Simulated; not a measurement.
# F6MnSn, PBE +U: a self-consistent calculation at fixed positions

Program: an electronic-structure code (development build), plane waves with its own PAW datasets. The cell is a known structure type with other elements put in, then strained and with its atoms displaced. It was generated, and needn't be a real material.

## Input

Lengths are in Å, energies in eV and positions fractional. Keys for the starting density, mixing and convergence are left out.

```yaml
crystal:
  lattice:
    - [5.080678, -0.030001, -0.083487]
    - [-2.56632, 4.432806, 0.010512]
    - [-0.057667, -2.977592, 4.585039]
  atoms:
    - { symbol: F, position: [0.346403, 0.165503, 0.235736] }
    - { symbol: F, position: [0.979987, 0.382796, 0.258764] }
    - { symbol: F, position: [0.824521, 0.816932, 0.261508] }
    - { symbol: F, position: [0.597829, 0.779313, 0.742736] }
    - { symbol: F, position: [0.966975, 0.544458, 0.777641] }
    - { symbol: F, position: [0.177106, 0.142978, 0.706422] }
    - { symbol: Mn, position: [0.510862, 0.068768, 0.543599] }
    - { symbol: Sn, position: [0.94136, 0.984965, 0.969339] }
kpoints:
  mp_grid: { grid: [4, 5, 4], shift: [0.0, 0.5, 0.0] }
magnetization:
  spin_polarized: true
scf:
  occupations: { method: fermi_dirac }
hamiltonian:
  pseudopotentials: { kind: paw }
  xc: pbe
  hubbard:
    projectors: all-electron-ortho-atomic
    sites: [{ species: Mn, l: d, u_eff: 4.62 }]
basis:
  ecutwfc: 420
```

## Result

- Free energy: -14770.3727 eV per cell, -1846.2966 eV per atom (its zero depends on the PAW datasets)
- Energy extrapolated to zero smearing: -14770.3727 eV per cell
- Valence electrons: 71
- k-points at the start of the run: 42
- Spin: collinear
- Total spin moment of the cell: about 5.0 μB

Electrons near each atom are the smooth valence density's integral over a sphere (radii in Å: F 0.96, Mn 1.40, Sn 1.40). The spheres may overlap, only waves up to 11 Å⁻¹ are summed, and the values aren't ionic charges. The spin moments are the program's own, from other spheres that don't overlap.

| Atom | Electrons | Spin moment, μB |
|---|---|---|
| F 1 | 6.75 | 0.01 |
| F 2 | 6.80 | 0.01 |
| F 3 | 6.69 | 0.00 |
| F 4 | 7.03 | 0.01 |
| F 5 | 6.73 | 0.03 |
| F 6 | 6.73 | 0.02 |
| Mn 7 | 13.71 | 4.19 |
| Sn 8 | 14.17 | 0.00 |

Eigenvalues of the Hubbard occupation matrices (spin up; spin down):

- Mn 7 3d: 0.99 1.00 1.00 1.00 1.00; 0.01 0.02 0.02 0.05 0.05

Long-wave Fourier components of the smooth valence density, as its integral over the cell times exp(-iG·r), in electrons:

| h k l | d, Å | Re | Im |
|---|---|---|---|
| 0 0 1 | 4.562 | -2.71 | 4.82 |
| 1 -1 0 | 4.238 | 5.53 | -2.59 |
| 0 1 -1 | 4.222 | 3.35 | 3.74 |
| 1 0 0 | 4.129 | 6.71 | 4.88 |
| 1 0 -1 | 3.750 | 18.2 | 6.41 |
| 0 1 0 | 3.687 | 19.5 | -4.77 |
| 1 -1 1 | 3.680 | 13.2 | 3.33 |
| 1 -1 -1 | 2.736 | 16.2 | 6.07 |
| 0 1 -2 | 2.724 | 20.1 | 3.26 |
| 1 0 1 | 2.651 | 16.3 | -0.34 |
| 1 -2 1 | 2.561 | -0.93 | 11.9 |
| 2 -1 0 | 2.539 | 0.68 | 3.90 |
| 1 1 -1 | 2.534 | 7.77 | 0.39 |
| 1 0 -2 | 2.359 | -4.09 | -7.25 |

This state isn't known to be the ground state.
